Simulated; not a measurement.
# Sn2Ba2O6, a composed functional: a self-consistent calculation at fixed positions

Program: an electronic-structure code (development build), plane waves with its own PAW datasets. The cell is strained, with displaced atoms. It was generated, and needn't be a real material.

## Input

Lengths are in Å, energies in eV and positions fractional. Keys for the starting density, mixing and convergence are left out.

```yaml
crystal:
  lattice:
    - [4.017326, -2.6e-05, -4.253306]
    - [0.010261, 4.082592, 0.010287]
    - [3.981167, 0.020548, 4.217147]
  atoms:
    - { symbol: Sn, position: [0.983433, 0.004706, 0.998796] }
    - { symbol: Sn, position: [0.495663, 3.4e-05, 0.494649] }
    - { symbol: Ba, position: [0.985533, 0.496272, 0.510873] }
    - { symbol: Ba, position: [0.492345, 0.509652, 0.010359] }
    - { symbol: O, position: [0.262431, 0.011172, 0.262126] }
    - { symbol: O, position: [0.749349, 0.006561, 0.757462] }
    - { symbol: O, position: [0.994882, 0.503578, 0.00052] }
    - { symbol: O, position: [0.501038, 0.499178, 0.499114] }
    - { symbol: O, position: [0.248429, 0.006596, 0.748787] }
    - { symbol: O, position: [0.753952, 0.999743, 0.25295] }
kpoints:
  mp_grid: { grid: [3, 5, 3], shift: [0.5, 0.5, 0.5] }
magnetization:
  spin_polarized: false
scf:
  occupations: { method: fermi_dirac }
  lower_state_search: "off"
hamiltonian:
  pseudopotentials: { kind: paw }
  xc: { exchange: { rpw86: 0.45, pbe: 0.55 }, correlation: pbe }
basis:
  ecutwfc: 420
```

## Result

- Free energy: -27468.1676 eV per cell, -2746.8168 eV per atom (its zero depends on the PAW datasets)
- Energy extrapolated to zero smearing: -27468.1676 eV per cell
- Valence electrons: 84
- k-points at the start of the run: 23
- Spin: not polarised

Electrons near each atom are the smooth valence density's integral over a sphere (radii in Å: Sn 1.40, Ba 1.40, O 0.95). The spheres may overlap, only waves up to 11 Å⁻¹ are summed, and the values aren't ionic charges.

| Atom | Electrons |
|---|---|
| Sn 1 | 12.83 |
| Sn 2 | 12.96 |
| Ba 3 | 7.42 |
| Ba 4 | 7.41 |
| O 5 | 5.80 |
| O 6 | 5.81 |
| O 7 | 5.75 |
| O 8 | 5.76 |
| O 9 | 5.69 |
| O 10 | 5.74 |

Long-wave Fourier components of the smooth valence density, as the integral over the cell of the density times exp(-iG·r), in electrons:

| h k l | d, Å | Re | Im |
|---|---|---|---|
| 1 0 0 | 5.841 | -0.36 | 1.40 |
| 0 0 1 | 5.790 | -0.32 | -0.31 |
| 1 0 -1 | 4.235 | 19.7 | -0.21 |
| 0 1 0 | 4.082 | 19.5 | -0.80 |
| 1 0 1 | 3.999 | 19.5 | 2.70 |
| 0 1 1 | 3.348 | -0.16 | 0.06 |
| 1 1 0 | 3.347 | -0.57 | -0.13 |
| 1 -1 0 | 3.346 | 0.04 | 0.75 |
| 0 1 -1 | 3.325 | -0.35 | 0.42 |
| 1 -1 -1 | 2.947 | 13.3 | 2.35 |
| 1 1 -1 | 2.932 | 13.3 | 1.14 |
| 2 0 0 | 2.921 | 13.1 | 4.00 |
| 0 0 2 | 2.895 | 13.1 | 1.01 |
| 1 1 1 | 2.864 | 12.9 | 2.04 |

This state isn't known to be the ground state.
